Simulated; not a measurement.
# Cu2Se4Al2, r2SCAN: a self-consistent calculation at fixed positions

Program: an electronic-structure code (development build), plane waves with its own PAW datasets. The cell is a known structure type with other elements put in, then strained and with its atoms displaced. It was generated, and needn't be a real material.

## Input

Lengths are in Å, energies in eV and positions fractional. Keys for the starting density, mixing and convergence are left out.

```yaml
crystal:
  lattice:
    - [0.004034, 5.705589, 0.004443]
    - [5.691584, 0.004034, 0.004544]
    - [2.843708, 2.850802, -5.131161]
  atoms:
    - { symbol: Cu, position: [0.001584, 0.002442, 0.000545] }
    - { symbol: Cu, position: [0.736632, 0.247245, 0.507256] }
    - { symbol: Se, position: [0.379938, 0.393636, 0.757203] }
    - { symbol: Se, position: [0.601926, 0.117733, 0.252411] }
    - { symbol: Se, position: [0.860526, 0.860759, 0.756601] }
    - { symbol: Se, position: [0.148352, 0.622416, 0.241953] }
    - { symbol: Al, position: [0.506132, 0.506012, 0.997115] }
    - { symbol: Al, position: [0.243795, 0.729829, 0.512095] }
kpoints:
  mp_grid: { grid: [4, 4, 4], shift: [0.0, 0.0, 0.0] }
magnetization:
  spin_polarized: false
scf:
  occupations: { method: methfessel_paxton, width: 0.0364 }
  lower_state_search: "off"
hamiltonian:
  pseudopotentials: { kind: paw }
  xc: r2scan
basis:
  ecutwfc: 500
```

## Result

- Free energy: -36261.3519 eV per cell, -4532.6690 eV per atom (its zero depends on the PAW datasets)
- Energy extrapolated to zero smearing: -36261.3519 eV per cell
- Valence electrons: 108
- k-points at the start of the run: 36
- Spin: not polarised

Electrons near each atom are the smooth valence density's integral over a sphere (radii in Å: Cu 1.40, Se 1.40, Al 1.40). The spheres may overlap, only waves up to 11 Å⁻¹ are summed, and the values aren't ionic charges.

| Atom | Electrons |
|---|---|
| Cu 1 | 18.51 |
| Cu 2 | 18.53 |
| Se 3 | 15.37 |
| Se 4 | 15.30 |
| Se 5 | 15.33 |
| Se 6 | 15.33 |
| Al 7 | 2.57 |
| Al 8 | 2.34 |

Long-wave Fourier components of the smooth valence density, as the integral over the cell of the density times exp(-iG·r), in electrons:

| h k l | d, Å | Re | Im |
|---|---|---|---|
| 0 0 1 | 5.136 | 1.72 | 0.83 |
| 1 0 0 | 4.991 | 10.1 | 13.7 |
| 1 0 1 | 4.984 | 12.8 | -14.8 |
| 0 1 0 | 4.982 | 14.0 | -13.4 |
| 0 1 1 | 4.975 | 13.6 | 13.7 |
| 1 1 1 | 4.032 | 0.17 | 0.36 |
| 1 -1 0 | 4.027 | 0.25 | 1.03 |
| 1 1 0 | 3.175 | 29.9 | 45.9 |
| 1 -1 1 | 3.169 | 31.3 | 45.4 |
| 1 -1 -1 | 3.169 | 31.8 | -43.0 |
| 1 1 2 | 3.168 | 30.9 | -45.1 |
| 1 0 -1 | 2.938 | 19.4 | -15.8 |
| 0 1 -1 | 2.936 | 14.0 | 16.3 |
| 1 0 2 | 2.934 | 16.2 | 14.1 |

This state isn't known to be the ground state.
